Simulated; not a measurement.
# Ni2BSiNb2, r2SCAN: a self-consistent calculation at fixed positions

Program: an electronic-structure code (development build), plane waves with its own PAW datasets. The cell is a crystal's, with a point defect. It was generated, and needn't be a real material.

## Input

Lengths are in Å, energies in eV and positions fractional. Keys for the starting density, mixing and convergence are left out.

```yaml
crystal:
  lattice:
    - [3.594009, -0.031747, 0.006378]
    - [1.862335, -6.907307, -0.051167]
    - [-0.00608, -0.025178, -3.188801]
  atoms:
    - { symbol: Ni, position: [0.309218, 0.413141, 0.748048] }
    - { symbol: Ni, position: [0.706936, 0.590671, 0.235902] }
    - { symbol: B, position: [0.455433, 0.088897, 0.731549] }
    - { symbol: Si, position: [0.531541, 0.91557, 0.241954] }
    - { symbol: Nb, position: [0.083842, 0.809978, 0.734734] }
    - { symbol: Nb, position: [0.897569, 0.204741, 0.248239] }
kpoints:
  mp_grid: { grid: [5, 3, 6], shift: [0.5, 0.0, 0.0] }
magnetization:
  spin_polarized: false
scf:
  occupations: { method: fermi_dirac, width: 0.0249 }
  lower_state_search: "off"
hamiltonian:
  pseudopotentials: { kind: paw }
  xc: r2scan
basis:
  ecutwfc: 500
```

## Result

- Free energy: -21615.1705 eV per cell, -3602.5284 eV per atom (its zero depends on the PAW datasets)
- Energy extrapolated to zero smearing: -21615.1691 eV per cell
- Valence electrons: 69
- k-points at the start of the run: 46
- Spin: not polarised

Electrons near each atom are the smooth valence density's integral over a sphere (radii in Å: Ni 1.38, B 1.15, Si 1.40, Nb 1.40). The spheres may overlap, only waves up to 11 Å⁻¹ are summed, and the values aren't ionic charges.

| Atom | Electrons |
|---|---|
| Ni 1 | 17.65 |
| Ni 2 | 17.76 |
| B 3 | 3.10 |
| Si 4 | 4.57 |
| Nb 5 | 11.52 |
| Nb 6 | 11.28 |

Long-wave Fourier components of the smooth valence density, as its integral over the cell times exp(-iG·r), in electrons:

| h k l | d, Å | Re | Im |
|---|---|---|---|
| 0 1 0 | 6.890 | -16.6 | 0.25 |
| 1 1 0 | 3.493 | 2.54 | 0.56 |
| 1 0 0 | 3.462 | 0.70 | 1.05 |
| 0 2 0 | 3.445 | 2.05 | 0.68 |
| 0 0 1 | 3.188 | 0.33 | 0.26 |
| 0 1 1 | 2.911 | 2.03 | 0.79 |
| 0 1 -1 | 2.876 | -4.44 | -0.41 |
| 1 2 0 | 2.856 | 13.4 | -1.02 |
| 1 -1 0 | 2.805 | 15.7 | -1.49 |
| 0 2 1 | 2.359 | -25.5 | -0.05 |
| 1 1 1 | 2.355 | -29.6 | -0.59 |
| 1 1 -1 | 2.355 | 28.6 | -2.40 |
| 1 0 -1 | 2.354 | -28.5 | 2.71 |
| 1 0 1 | 2.336 | 27.2 | 0.15 |

This state isn't known to be the ground state.
